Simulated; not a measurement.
# MgN2Be2, PBE: a self-consistent calculation at fixed positions

Program: an electronic-structure code (development build), plane waves with its own PAW datasets. The cell is strained, with displaced atoms. It was generated, and needn't be a real material. It carries a charge of -1 e.

## Input

Lengths are in Å, energies in eV and positions fractional. Keys for the starting density, mixing and convergence are left out.

```yaml
crystal:
  lattice:
    - [1.485724, 2.652023, -0.04705]
    - [-1.524984, 2.674689, 0.048665]
    - [-0.164788, 0.001606, 5.039578]
  atoms:
    - { symbol: Mg, position: [0.016112, 0.99212, 0.012756], spin: 0.2 }
    - { symbol: "N", position: [0.336797, 0.314444, 0.289761], spin: 0.2 }
    - { symbol: "N", position: [0.678396, 0.661775, 0.73527], spin: 0.2 }
    - { symbol: Be, position: [0.346223, 0.336686, 0.626076], spin: 0.2 }
    - { symbol: Be, position: [0.6632, 0.692023, 0.374644], spin: 0.2 }
kpoints:
  mp_grid: { grid: [7, 7, 4], shift: [0.0, 0.0, 0.0] }
magnetization:
  spin_polarized: true
scf:
  occupations: { method: fermi_dirac, width: 0.0647 }
hamiltonian:
  pseudopotentials: { kind: paw }
  xc: pbe
basis:
  ecutwfc: 420
total_charge: -1.0
```

## Result

- Free energy: -2868.8632 eV per cell, -573.7726 eV per atom (its zero depends on the PAW datasets)
- Energy extrapolated to zero smearing: -2868.8532 eV per cell
- Valence electrons: 25
- k-points at the start of the run: 99
- Spin: collinear, with every site's spin moment under 0.01 μB

Electrons near each atom are the smooth valence density's integral over a sphere (radii in Å: Mg 1.40, N 1.02, Be 1.31). The spheres may overlap, only waves up to 11 Å⁻¹ are summed, and the values aren't ionic charges.

| Atom | Electrons |
|---|---|
| Mg 1 | 9.76 |
| N 2 | 5.20 |
| N 3 | 5.12 |
| Be 4 | 3.58 |
| Be 5 | 3.63 |

Long-wave Fourier components of the smooth valence density, as the integral over the cell of the density times exp(-iG·r), in electrons:

| h k l | d, Å | Re | Im |
|---|---|---|---|
| 0 0 1 | 5.032 | 5.21 | -0.58 |
| 1 1 0 | 2.663 | 2.70 | -0.41 |
| 0 1 0 | 2.635 | 3.42 | 0.18 |
| 1 0 0 | 2.601 | 3.21 | -0.51 |
| 0 0 2 | 2.516 | 0.98 | -0.19 |
| 0 1 1 | 2.390 | 2.44 | -0.21 |
| 1 0 -1 | 2.365 | 11.3 | 0.03 |
| 1 1 -1 | 2.354 | 2.90 | -0.35 |
| 1 1 1 | 2.354 | 11.0 | -1.08 |
| 0 1 -1 | 2.282 | 10.8 | 1.59 |
| 1 0 1 | 2.260 | 2.44 | -0.57 |
| 0 1 2 | 1.873 | 8.16 | -0.80 |
| 1 0 -2 | 1.861 | 6.11 | 0.39 |
| 1 1 -2 | 1.829 | 8.18 | 1.14 |

This state isn't known to be the ground state.
